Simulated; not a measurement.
# O8H4P2Cs2, r2SCAN: a self-consistent calculation at fixed positions

Program: an electronic-structure code (development build), plane waves with its own PAW datasets. The cell is a crystal's, with a point defect. It was generated, and needn't be a real material.

## Input

Lengths are in Å, energies in eV and positions fractional. Keys for the starting density, mixing and convergence are left out.

```yaml
crystal:
  lattice:
    - [8.043159, 0.15433, 0.003767]
    - [0.124506, 6.472643, -0.028548]
    - [-1.508604, -0.049779, 4.504858]
  atoms:
    - { symbol: O, position: [0.326256, 0.760602, 0.857015] }
    - { symbol: O, position: [0.669017, 0.250309, 0.137416] }
    - { symbol: O, position: [0.350501, 0.755849, 0.201005] }
    - { symbol: H, position: [0.65558, 0.246582, 0.817789] }
    - { symbol: P, position: [0.240776, 0.734517, 0.512388] }
    - { symbol: P, position: [0.756792, 0.251091, 0.468141] }
    - { symbol: O, position: [0.390647, 0.744473, 0.393941] }
    - { symbol: O, position: [0.608444, 0.246669, 0.612735] }
    - { symbol: H, position: [0.002984, 0.495034, 0.505966] }
    - { symbol: H, position: [0.002588, 0.009266, 0.505121] }
    - { symbol: O, position: [0.130331, 0.547029, 0.411643] }
    - { symbol: H, position: [0.881034, 0.053694, 0.58622] }
    - { symbol: O, position: [0.875825, 0.440084, 0.580437] }
    - { symbol: O, position: [0.127465, 0.949851, 0.433707] }
    - { symbol: Cs, position: [0.262333, 0.244621, 0.037003] }
    - { symbol: Cs, position: [0.738199, 0.74824, 0.958969] }
kpoints:
  mp_grid: { grid: [3, 3, 4], shift: [0.0, 0.0, 0.0] }
magnetization:
  spin_polarized: false
scf:
  occupations: { method: fermi_dirac }
  lower_state_search: "off"
hamiltonian:
  pseudopotentials: { kind: paw }
  xc: r2scan
basis:
  ecutwfc: 500
```

## Result

- Free energy: -17480.5711 eV per cell, -1092.5357 eV per atom (its zero depends on the PAW datasets)
- Energy extrapolated to zero smearing: -17480.5109 eV per cell
- Valence electrons: 80
- k-points at the start of the run: 19
- Spin: not polarised

Electrons near each atom are the smooth valence density's integral over a sphere (radii in Å: O 0.95, H 0.66, P 1.39, Cs 1.40). The spheres may overlap, only waves up to 11 Å⁻¹ are summed, and the values aren't ionic charges.

| Atom | Electrons |
|---|---|
| O 1 | 5.95 |
| O 2 | 5.94 |
| O 3 | 7.91 |
| H 4 | 1.20 |
| P 5 | 9.84 |
| P 6 | 8.52 |
| O 7 | 8.04 |
| O 8 | 6.11 |
| H 9 | 0.67 |
| H 10 | 0.70 |
| O 11 | 5.96 |
| H 12 | 0.71 |
| O 13 | 5.92 |
| O 14 | 5.87 |
| Cs 15 | 6.69 |
| Cs 16 | 6.69 |

Long-wave Fourier components of the smooth valence density, as its integral over the cell times exp(-iG·r), in electrons:

| h k l | d, Å | Re | Im |
|---|---|---|---|
| 1 0 0 | 7.625 | -4.43 | -7.84 |
| 0 1 0 | 6.469 | -4.10 | 5.67 |
| 1 1 0 | 5.016 | 17.1 | -5.08 |
| 1 -1 0 | 4.853 | -23.3 | -1.38 |
| 1 0 -1 | 4.563 | -2.15 | 1.12 |
| 0 0 1 | 4.505 | -11.0 | -5.78 |
| 2 0 0 | 3.812 | -17.8 | -0.50 |
| 1 1 -1 | 3.781 | -11.7 | 5.36 |
| 0 1 -1 | 3.713 | 0.58 | 1.46 |
| 0 1 1 | 3.682 | 6.84 | -0.70 |
| 1 -1 -1 | 3.679 | 11.3 | 0.45 |
| 2 0 -1 | 3.510 | -7.07 | 3.20 |
| 1 0 1 | 3.432 | -17.1 | 2.61 |
| 2 1 0 | 3.334 | -15.7 | -5.17 |

This state isn't known to be the ground state.
